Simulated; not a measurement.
# NiLa, PBE: a self-consistent calculation at fixed positions

Program: an electronic-structure code (development build), plane waves with its own PAW datasets. The cell is a known structure type with other elements put in, at an estimated volume. It was generated, and needn't be a real material.

## Input

Lengths are in Å, energies in eV and positions fractional. Keys for the starting density, mixing and convergence are left out.

```yaml
crystal:
  lattice:
    - [3.580713, 0.0, 0.0]
    - [0.0, 3.580713, 0.0]
    - [0.0, 0.0, 3.580713]
  atoms:
    - { symbol: Ni, position: [0.0, 0.0, 0.0] }
    - { symbol: La, position: [0.5, 0.5, 0.5] }
kpoints:
  mp_grid: { grid: [5, 5, 5], shift: [0.5, 0.5, 0.5] }
magnetization:
  spin_polarized: false
scf:
  occupations: { method: fermi_dirac, width: 0.0621 }
  lower_state_search: "off"
hamiltonian:
  pseudopotentials: { kind: paw }
  xc: pbe
basis:
  ecutwfc: 420
```

## Result

- Free energy: -12090.3136 eV per cell, -6045.1568 eV per atom (its zero depends on the PAW datasets)
- Energy extrapolated to zero smearing: -12090.3031 eV per cell
- Valence electrons: 29
- k-points at the start of the run: 10
- Spin: not polarised

Electrons near each atom are the smooth valence density's integral over a sphere (radii in Å: Ni 1.38, La 1.40). The spheres may overlap, only waves up to 11 Å⁻¹ are summed, and the values aren't ionic charges.

| Atom | Electrons |
|---|---|
| Ni 1 | 17.40 |
| La 2 | 8.33 |

Long-wave Fourier components of the smooth valence density, as the integral over the cell of the density times exp(-iG·r), in electrons:

| h k l | d, Å | Re | Im |
|---|---|---|---|
| 0 0 1 | 3.581 | 9.53 | 0.00 |
| 0 1 0 | 3.581 | 9.53 | 0.00 |
| 1 0 0 | 3.581 | 9.53 | 0.00 |
| 0 1 1 | 2.532 | 15.2 | 0.00 |
| 0 1 -1 | 2.532 | 15.2 | 0.00 |
| 1 0 1 | 2.532 | 15.2 | 0.00 |
| 1 0 -1 | 2.532 | 15.2 | 0.00 |
| 1 1 0 | 2.532 | 15.2 | 0.00 |
| 1 -1 0 | 2.532 | 15.2 | 0.00 |
| 1 1 1 | 2.067 | 9.02 | 0.00 |
| 1 1 -1 | 2.067 | 9.02 | 0.00 |
| 1 -1 1 | 2.067 | 9.02 | 0.00 |
| 1 -1 -1 | 2.067 | 9.02 | 0.00 |
| 0 0 2 | 1.790 | 10.3 | 0.00 |

This state isn't known to be the ground state. Spin polarisation was switched off, and a magnetic state may lie much lower.
